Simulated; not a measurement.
# Cu4Sb2, a composed functional +U: a self-consistent calculation at fixed positions

Program: an electronic-structure code (development build), plane waves with its own PAW datasets. The cell is a crystal's, with a point defect. It was generated, and needn't be a real material.

## Input

Lengths are in Å, energies in eV and positions fractional. Keys for the starting density, mixing and convergence are left out.

```yaml
crystal:
  lattice:
    - [3.830517, 0.007135, 0.010914]
    - [0.007135, 3.928469, 0.027183]
    - [0.016653, 0.041477, 5.87676]
  atoms:
    - { symbol: Cu, position: [0.992715, 0.006894, 0.99295], spin: 1.0 }
    - { symbol: Cu, position: [0.494021, 0.503938, 0.997955], spin: 1.0 }
    - { symbol: Sb, position: [0.00888, 0.489021, 0.274749] }
    - { symbol: Cu, position: [0.500775, 0.013737, 0.730992], spin: 1.0 }
    - { symbol: Sb, position: [0.998316, 0.499746, 0.704047] }
    - { symbol: Cu, position: [0.49974, 0.994552, 0.304181], spin: 1.0 }
kpoints:
  mp_grid: { grid: [5, 5, 3], shift: [0.5, 0.0, 0.5] }
magnetization:
  spin_polarized: true
scf:
  occupations: { method: fermi_dirac }
  lower_state_search: "off"
hamiltonian:
  pseudopotentials: { kind: paw }
  xc:
    exchange: { pbe: { weight: 1.0, kappa: 0.844, mu: 0.2613 } }
    correlation: { pbe: 1.0 }
  hubbard:
    projectors: all-electron-ortho-atomic
    sites: [{ species: Cu, l: d, u_eff: 3.02 }]
basis:
  ecutwfc: 420
```

## Result

- Free energy: -39609.9731 eV per cell, -6601.6622 eV per atom (its zero depends on the PAW datasets)
- Energy extrapolated to zero smearing: -39609.9351 eV per cell
- Valence electrons: 106
- k-points at the start of the run: 38
- Spin: collinear, with every site's spin moment under 0.01 μB

Electrons near each atom are the smooth valence density's integral over a sphere (radii in Å: Cu 1.40, Sb 1.40). The spheres may overlap, only waves up to 11 Å⁻¹ are summed, and the values aren't ionic charges.

| Atom | Electrons |
|---|---|
| Cu 1 | 19.05 |
| Cu 2 | 19.08 |
| Sb 3 | 13.52 |
| Cu 4 | 18.84 |
| Sb 5 | 13.46 |
| Cu 6 | 18.68 |

Long-wave Fourier components of the smooth valence density, as its integral over the cell times exp(-iG·r), in electrons:

| h k l | d, Å | Re | Im |
|---|---|---|---|
| 0 0 1 | 5.876 | 21.6 | 1.52 |
| 0 1 0 | 3.928 | 10.9 | -1.90 |
| 1 0 0 | 3.830 | -11.0 | -0.29 |
| 0 1 1 | 3.287 | -1.52 | 1.26 |
| 0 1 -1 | 3.245 | -3.88 | -1.64 |
| 1 0 1 | 3.217 | 1.93 | -0.38 |
| 1 0 -1 | 3.201 | 3.40 | 0.72 |
| 0 0 2 | 2.938 | -12.0 | 5.24 |
| 1 1 0 | 2.747 | -16.3 | 0.79 |
| 1 -1 0 | 2.737 | -16.3 | 2.38 |
| 1 1 1 | 2.502 | 34.2 | 0.63 |
| 1 -1 -1 | 2.487 | 33.2 | 1.58 |
| 1 -1 1 | 2.476 | 37.9 | 2.17 |
| 1 1 -1 | 2.476 | 37.3 | -0.11 |

This state isn't known to be the ground state.
